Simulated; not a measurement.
# Zn3Ti2Ag, PBE: a self-consistent calculation at fixed positions

Program: an electronic-structure code (development build), plane waves with its own PAW datasets. The cell is a known structure type with other elements put in, at an estimated volume. It was generated, and needn't be a real material.

## Input

Lengths are in Å, energies in eV and positions fractional. Keys for the starting density, mixing and convergence are left out.

```yaml
crystal:
  lattice:
    - [3.55249, 0.0, 0.0]
    - [0.0, 3.55249, 0.0]
    - [0.0, 0.0, 7.826468]
  atoms:
    - { symbol: Zn, position: [0.0, 0.5, 0.3835] }
    - { symbol: Zn, position: [0.5, 0.0, 0.6165] }
    - { symbol: Ti, position: [0.0, 0.5, 0.7315] }
    - { symbol: Ti, position: [0.5, 0.0, 0.2685] }
    - { symbol: Zn, position: [0.5, 0.5, 0.0] }
    - { symbol: Ag, position: [0.0, 0.0, 0.0] }
kpoints:
  mp_grid: { grid: [5, 5, 3], shift: [0.5, 0.5, 0.0] }
magnetization:
  spin_polarized: false
scf:
  occupations: { method: fermi_dirac, width: 0.0177 }
  lower_state_search: "off"
hamiltonian:
  pseudopotentials: { kind: paw }
  xc: pbe
basis:
  ecutwfc: 420
```

## Result

- Free energy: -22544.6915 eV per cell, -3757.4486 eV per atom (its zero depends on the PAW datasets)
- Energy extrapolated to zero smearing: -22544.6879 eV per cell
- Valence electrons: 79
- k-points at the start of the run: 12
- Spin: not polarised

Electrons near each atom are the smooth valence density's integral over a sphere (radii in Å: Zn 1.40, Ti 1.40, Ag 1.40). The spheres may overlap, only waves up to 11 Å⁻¹ are summed, and the values aren't ionic charges.

| Atom | Electrons |
|---|---|
| Zn 1 | 11.34 |
| Zn 2 | 11.34 |
| Ti 3 | 10.84 |
| Ti 4 | 10.84 |
| Zn 5 | 11.62 |
| Ag 6 | 18.38 |

Long-wave Fourier components of the smooth valence density, as its integral over the cell times exp(-iG·r), in electrons:

| h k l | d, Å | Re | Im |
|---|---|---|---|
| 0 0 1 | 7.827 | 9.72 | 0.00 |
| 0 0 2 | 3.913 | 9.29 | 0.00 |
| 0 1 0 | 3.553 | 4.82 | 0.00 |
| 1 0 0 | 3.553 | 4.82 | 0.00 |
| 0 1 1 | 3.235 | 4.47 | -3.49 |
| 0 1 -1 | 3.235 | 4.47 | 3.49 |
| 1 0 1 | 3.235 | 4.47 | 3.49 |
| 1 0 -1 | 3.235 | 4.47 | -3.49 |
| 0 1 2 | 2.630 | 3.54 | -12.5 |
| 0 1 -2 | 2.630 | 3.54 | 12.5 |
| 1 0 2 | 2.630 | 3.54 | 12.5 |
| 1 0 -2 | 2.630 | 3.54 | -12.5 |
| 0 0 3 | 2.609 | 32.3 | 0.00 |
| 1 1 0 | 2.512 | -8.95 | 0.00 |

This state isn't known to be the ground state.
